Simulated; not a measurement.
# PLiS3SeZn, PBE: a self-consistent calculation at fixed positions

Program: an electronic-structure code (development build), plane waves with its own PAW datasets. The cell is a crystal's, with a point defect. It was generated, and needn't be a real material.

## Input

Lengths are in Å, energies in eV and positions fractional. Keys for the starting density, mixing and convergence are left out.

```yaml
crystal:
  lattice:
    - [-0.012935, 5.789283, -0.048309]
    - [5.861084, -0.012935, -0.014124]
    - [2.935045, 2.925698, -4.553388]
  atoms:
    - { symbol: P, position: [0.755903, 0.249231, 0.501616] }
    - { symbol: Li, position: [0.50226, 0.506474, 0.995979] }
    - { symbol: S, position: [0.415486, 0.918753, 0.724346] }
    - { symbol: Se, position: [0.085973, 0.142633, 0.26067] }
    - { symbol: S, position: [0.850342, 0.342936, 0.730483] }
    - { symbol: S, position: [0.650254, 0.588415, 0.268546] }
    - { symbol: Zn, position: [0.995156, 0.995389, 0.003036] }
kpoints:
  mp_grid: { grid: [4, 4, 4], shift: [0.0, 0.5, 0.0] }
magnetization:
  spin_polarized: false
scf:
  occupations: { method: fermi_dirac }
  lower_state_search: "off"
hamiltonian:
  pseudopotentials: { kind: paw }
  xc: pbe
basis:
  ecutwfc: 420
```

## Result

- Free energy: -12458.8236 eV per cell, -1779.8319 eV per atom (its zero depends on the PAW datasets)
- Energy extrapolated to zero smearing: -12458.8236 eV per cell
- Valence electrons: 54
- k-points at the start of the run: 32
- Spin: not polarised

Electrons near each atom are the smooth valence density's integral over a sphere (radii in Å: P 1.39, Li 1.40, S 1.32, Se 1.40, Zn 1.40). The spheres may overlap, only waves up to 11 Å⁻¹ are summed, and the values aren't ionic charges.

| Atom | Electrons |
|---|---|
| P 1 | 5.50 |
| Li 2 | 2.89 |
| S 3 | 5.44 |
| Se 4 | 15.29 |
| S 5 | 5.50 |
| S 6 | 5.42 |
| Zn 7 | 11.36 |

Long-wave Fourier components of the smooth valence density, as its integral over the cell times exp(-iG·r), in electrons:

| h k l | d, Å | Re | Im |
|---|---|---|---|
| 0 1 1 | 4.929 | 0.64 | 0.54 |
| 1 0 1 | 4.913 | 2.77 | -13.4 |
| 0 1 0 | 4.907 | 14.0 | -12.6 |
| 1 0 0 | 4.839 | 15.8 | 1.39 |
| 0 0 1 | 4.522 | 6.56 | -9.23 |
| 1 -1 0 | 4.128 | 17.0 | 3.30 |
| 1 1 1 | 4.109 | -0.50 | 0.15 |
| 1 1 2 | 3.064 | 11.5 | 18.7 |
| 1 -1 1 | 3.061 | 14.6 | -18.5 |
| 1 -1 -1 | 3.036 | 9.03 | 18.0 |
| 1 1 0 | 3.018 | 13.1 | -17.9 |
| 0 2 1 | 2.930 | -5.49 | 2.14 |
| 2 0 1 | 2.894 | -4.90 | -3.33 |
| 1 0 2 | 2.692 | -0.27 | 4.89 |

This state isn't known to be the ground state.
